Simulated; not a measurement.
# CuRbNa2O2, r2SCAN: a self-consistent calculation at fixed positions

Program: an electronic-structure code (development build), plane waves with its own PAW datasets. The cell is a known structure type with other elements put in, then strained and with its atoms displaced. It was generated, and needn't be a real material.

## Input

Lengths are in Å, energies in eV and positions fractional. Keys for the starting density, mixing and convergence are left out.

```yaml
crystal:
  lattice:
    - [-0.010082, 4.470039, 0.013362]
    - [4.538271, -0.010082, 0.00779]
    - [2.25429, 2.213162, -5.606322]
  atoms:
    - { symbol: Cu, position: [0.991718, 0.989103, 0.007316] }
    - { symbol: Rb, position: [0.573576, 0.584462, 0.835346] }
    - { symbol: Na, position: [0.278295, 0.757197, 0.464017] }
    - { symbol: Na, position: [0.778784, 0.272347, 0.468718] }
    - { symbol: O, position: [0.836616, 0.831399, 0.323093] }
    - { symbol: O, position: [0.159035, 0.175477, 0.682305] }
kpoints:
  mp_grid: { grid: [4, 4, 3], shift: [0.0, 0.5, 0.0] }
magnetization:
  spin_polarized: false
scf:
  occupations: { method: fermi_dirac, width: 0.0174 }
  lower_state_search: "off"
hamiltonian:
  pseudopotentials: { kind: paw }
  xc: r2scan
basis:
  ecutwfc: 500
```

## Result

- Free energy: -14025.5256 eV per cell, -2337.5876 eV per atom (its zero depends on the PAW datasets)
- Energy extrapolated to zero smearing: -14025.5256 eV per cell
- Valence electrons: 58
- k-points at the start of the run: 24
- Spin: not polarised

Electrons near each atom are the smooth valence density's integral over a sphere (radii in Å: Cu 1.40, Rb 1.40, Na 1.40, O 0.95). The spheres may overlap, only waves up to 11 Å⁻¹ are summed, and the values aren't ionic charges.

| Atom | Electrons |
|---|---|
| Cu 1 | 19.24 |
| Rb 2 | 7.47 |
| Na 3 | 8.34 |
| Na 4 | 8.31 |
| O 5 | 5.66 |
| O 6 | 5.60 |

Long-wave Fourier components of the smooth valence density, as the integral over the cell of the density times exp(-iG·r), in electrons:

| h k l | d, Å | Re | Im |
|---|---|---|---|
| 0 0 1 | 5.617 | 0.33 | 1.87 |
| 0 1 0 | 4.213 | 15.8 | 4.03 |
| 0 1 1 | 4.203 | 18.7 | -2.57 |
| 1 0 0 | 4.162 | 16.9 | 3.51 |
| 1 0 1 | 4.145 | 17.1 | -3.04 |
| 1 -1 0 | 3.192 | 15.3 | 1.57 |
| 1 1 1 | 3.178 | 15.2 | 1.89 |
| 0 1 -1 | 2.893 | 5.64 | 5.55 |
| 0 1 2 | 2.883 | 4.42 | -4.13 |
| 1 0 -1 | 2.879 | 5.19 | 5.01 |
| 1 0 2 | 2.862 | 5.93 | -4.21 |
| 0 0 2 | 2.808 | 18.7 | 7.61 |
| 1 -1 -1 | 2.777 | 25.3 | -6.64 |
| 1 1 0 | 2.774 | 24.0 | -4.90 |

This state isn't known to be the ground state.
